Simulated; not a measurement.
# FeCO4, r2SCAN: a self-consistent calculation at fixed positions

Program: an electronic-structure code (development build), plane waves with its own PAW datasets. The cell is a known structure type with other elements put in, at an estimated volume. It was generated, and needn't be a real material.

## Input

Lengths are in Å, energies in eV and positions fractional. Keys for the starting density, mixing and convergence are left out.

```yaml
crystal:
  lattice:
    - [-2.24815682, 2.24815682, 3.05934715]
    - [2.24815682, -2.24815682, 3.05934715]
    - [2.24815682, 2.24815682, -3.05934715]
  atoms:
    - { symbol: Fe, position: [0.0, 0.0, 0.0] }
    - { symbol: C, position: [0.25, 0.75, 0.5] }
    - { symbol: O, position: [0.368, 0.3899, 0.4979] }
    - { symbol: O, position: [0.6101, 0.108, 0.9781] }
    - { symbol: O, position: [0.892, 0.8701, 0.5021] }
    - { symbol: O, position: [0.1299, 0.632, 0.0219] }
kpoints:
  mp_grid: { grid: [5, 5, 6], shift: [0.5, 0.5, 0.5] }
magnetization:
  spin_polarized: false
scf:
  occupations: { method: fermi_dirac }
  lower_state_search: "off"
hamiltonian:
  pseudopotentials: { kind: paw }
  xc: r2scan
basis:
  ecutwfc: 500
```

## Result

- Free energy: -7002.1367 eV per cell, -1167.0228 eV per atom (its zero depends on the PAW datasets)
- Energy extrapolated to zero smearing: -7002.1308 eV per cell
- Valence electrons: 44
- k-points at the start of the run: 75
- Spin: not polarised

Electrons near each atom are the smooth valence density's integral over a sphere (radii in Å: Fe 1.40, C 1.06, O 0.95). The spheres may overlap, only waves up to 11 Å⁻¹ are summed, and the values aren't ionic charges.

| Atom | Electrons |
|---|---|
| Fe 1 | 17.29 |
| C 2 | 3.53 |
| O 3 | 5.58 |
| O 4 | 5.58 |
| O 5 | 5.58 |
| O 6 | 5.58 |

Long-wave Fourier components of the smooth valence density, as its integral over the cell times exp(-iG·r), in electrons:

| h k l | d, Å | Re | Im |
|---|---|---|---|
| 0 1 0 | 3.623 | 12.3 | 3.30 |
| 0 1 -1 | 3.623 | 12.3 | -3.30 |
| 1 0 0 | 3.623 | 12.3 | -3.30 |
| 1 0 -1 | 3.623 | 12.3 | 3.30 |
| 0 0 1 | 3.179 | 9.45 | 0.00 |
| 1 -1 0 | 3.179 | 9.45 | 0.00 |
| 1 1 -1 | 3.059 | 8.25 | 0.00 |
| 1 -1 1 | 2.248 | -3.00 | 0.00 |
| 1 -1 -1 | 2.248 | -3.00 | 0.00 |
| 0 2 -1 | 2.204 | 10.4 | -13.3 |
| 1 1 0 | 2.204 | 10.4 | 13.3 |
| 1 1 -2 | 2.204 | 10.4 | 13.3 |
| 2 0 -1 | 2.204 | 10.4 | -13.3 |
| 0 1 1 | 1.910 | 9.09 | -0.17 |

This state isn't known to be the ground state.
